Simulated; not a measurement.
# Mg4As4Ca2, r2SCAN: a self-consistent calculation at fixed positions

Program: an electronic-structure code (development build), plane waves with its own PAW datasets. The cell is a known structure type with other elements put in, at an estimated volume. It was generated, and needn't be a real material.

## Input

Lengths are in Å, energies in eV and positions fractional. Keys for the starting density, mixing and convergence are left out.

```yaml
crystal:
  lattice:
    - [3.892912, 0.0, 0.0]
    - [-1.946456, 3.371364, 0.0]
    - [0.0, 0.0, 16.635108]
  atoms:
    - { symbol: Mg, position: [0.33333, 0.66667, 0.17198] }
    - { symbol: Mg, position: [0.66667, 0.33333, 0.67198] }
    - { symbol: Mg, position: [0.33333, 0.66667, 0.32802] }
    - { symbol: Mg, position: [0.66667, 0.33333, 0.82802] }
    - { symbol: As, position: [0.33333, 0.66667, 0.60362] }
    - { symbol: As, position: [0.66667, 0.33333, 0.10362] }
    - { symbol: As, position: [0.33333, 0.66667, 0.89638] }
    - { symbol: As, position: [0.66667, 0.33333, 0.39638] }
    - { symbol: Ca, position: [0.0, 0.0, 0.0] }
    - { symbol: Ca, position: [0.0, 0.0, 0.5] }
kpoints:
  mp_grid: { grid: [5, 5, 1], shift: [0.0, 0.0, 0.0] }
magnetization:
  spin_polarized: false
scf:
  occupations: { method: fermi_dirac }
  lower_state_search: "off"
hamiltonian:
  pseudopotentials: { kind: paw }
  xc: r2scan
basis:
  ecutwfc: 500
```

## Result

- Free energy: -30812.3765 eV per cell, -3081.2376 eV per atom (its zero depends on the PAW datasets)
- Energy extrapolated to zero smearing: -30812.2990 eV per cell
- Valence electrons: 120
- k-points at the start of the run: 5
- Spin: not polarised

Electrons near each atom are the smooth valence density's integral over a sphere (radii in Å: Mg 1.40, As 1.40, Ca 1.40). The spheres may overlap, only waves up to 11 Å⁻¹ are summed, and the values aren't ionic charges.

| Atom | Electrons |
|---|---|
| Mg 1 | 9.13 |
| Mg 2 | 9.13 |
| Mg 3 | 9.13 |
| Mg 4 | 9.13 |
| As 5 | 14.35 |
| As 6 | 14.35 |
| As 7 | 14.35 |
| As 8 | 14.35 |
| Ca 9 | 8.62 |
| Ca 10 | 8.62 |

Long-wave Fourier components of the smooth valence density, as the integral over the cell of the density times exp(-iG·r), in electrons:

| h k l | d, Å | Re | Im |
|---|---|---|---|
| 0 0 2 | 8.318 | 12.4 | 0.00 |
| 0 0 4 | 4.159 | -40.2 | 0.00 |
| 0 1 0 | 3.371 | -24.4 | 0.00 |
| 1 0 0 | 3.371 | -24.4 | 0.00 |
| 1 -1 0 | 3.371 | -24.4 | 0.00 |
| 0 1 1 | 3.304 | -0.30 | 0.00 |
| 0 1 -1 | 3.304 | 0.30 | 0.00 |
| 1 0 1 | 3.304 | 0.30 | 0.00 |
| 1 0 -1 | 3.304 | -0.30 | 0.00 |
| 1 -1 1 | 3.304 | -0.30 | 0.00 |
| 1 -1 -1 | 3.304 | 0.30 | 0.00 |
| 0 1 2 | 3.124 | 14.1 | 0.00 |
| 0 1 -2 | 3.124 | 14.1 | 0.00 |
| 1 0 2 | 3.124 | 14.1 | 0.00 |

This state isn't known to be the ground state.
